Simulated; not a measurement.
# S4Bi2Pd3, PBE: a self-consistent calculation at fixed positions

Program: an electronic-structure code (development build), plane waves with its own PAW datasets. The cell is a slab in vacuum. It was generated, and needn't be a real material.

## Input

Lengths are in Å, energies in eV and positions fractional. Keys for the starting density, mixing and convergence are left out.

```yaml
crystal:
  lattice:
    - [5.853592, 0.0, 0.0]
    - [-3.273633, 5.152755, 0.0]
    - [0.0, 0.0, 15.928803]
  atoms:
    - { symbol: S, position: [0.1378, 0.942511, 0.297406] }
    - { symbol: S, position: [0.48124, 0.611474, 0.295521] }
    - { symbol: S, position: [0.446527, 0.601821, 0.11699] }
    - { symbol: S, position: [0.098584, 0.923621, 0.117839] }
    - { symbol: Bi, position: [0.76349, 0.260319, 0.072267] }
    - { symbol: Bi, position: [0.815639, 0.269563, 0.345295] }
    - { symbol: Pd, position: [0.288887, 0.763306, 0.207206] }
    - { symbol: Pd, position: [0.285118, 0.261889, 0.209985] }
    - { symbol: Pd, position: [0.783191, 0.762009, 0.208964] }
kpoints:
  mp_grid: { grid: [4, 4, 1], shift: [0.0, 0.5, 0.0] }
magnetization:
  spin_polarized: false
scf:
  occupations: { method: fermi_dirac }
  lower_state_search: "off"
hamiltonian:
  pseudopotentials: { kind: paw }
  xc: pbe
basis:
  ecutwfc: 420
```

## Result

- Free energy: -49316.2412 eV per cell, -5479.5824 eV per atom (its zero depends on the PAW datasets)
- Energy extrapolated to zero smearing: -49316.1129 eV per cell
- Valence electrons: 108
- k-points at the start of the run: 8
- Spin: not polarised

Electrons near each atom are the smooth valence density's integral over a sphere (radii in Å: S 1.32, Bi 1.40, Pd 1.40). The spheres may overlap, only waves up to 11 Å⁻¹ are summed, and the values aren't ionic charges.

| Atom | Electrons |
|---|---|
| S 1 | 5.70 |
| S 2 | 5.86 |
| S 3 | 5.65 |
| S 4 | 5.67 |
| Bi 5 | 12.55 |
| Bi 6 | 12.55 |
| Pd 7 | 17.78 |
| Pd 8 | 17.85 |
| Pd 9 | 18.25 |

Long-wave Fourier components of the smooth valence density, as its integral over the cell times exp(-iG·r), in electrons:

| h k l | d, Å | Re | Im |
|---|---|---|---|
| 0 0 1 | 15.929 | 23.8 | -88.7 |
| 0 0 2 | 7.964 | -48.3 | -27.8 |
| 0 0 3 | 5.310 | -17.0 | 17.3 |
| 1 -1 0 | 5.234 | 1.77 | 0.49 |
| 0 1 0 | 5.153 | 0.29 | 1.55 |
| 1 -1 1 | 4.973 | 1.49 | -9.82 |
| 1 -1 -1 | 4.973 | 1.55 | 5.96 |
| 1 0 0 | 4.941 | -0.43 | -0.86 |
| 0 1 1 | 4.903 | 7.97 | 1.71 |
| 0 1 -1 | 4.903 | -7.02 | 3.16 |
| 1 0 1 | 4.719 | -9.54 | 0.03 |
| 1 0 -1 | 4.719 | 4.17 | -2.64 |
| 1 -1 2 | 4.374 | -21.5 | -8.27 |
| 1 -1 -2 | 4.374 | -15.3 | 10.7 |

This state isn't known to be the ground state.
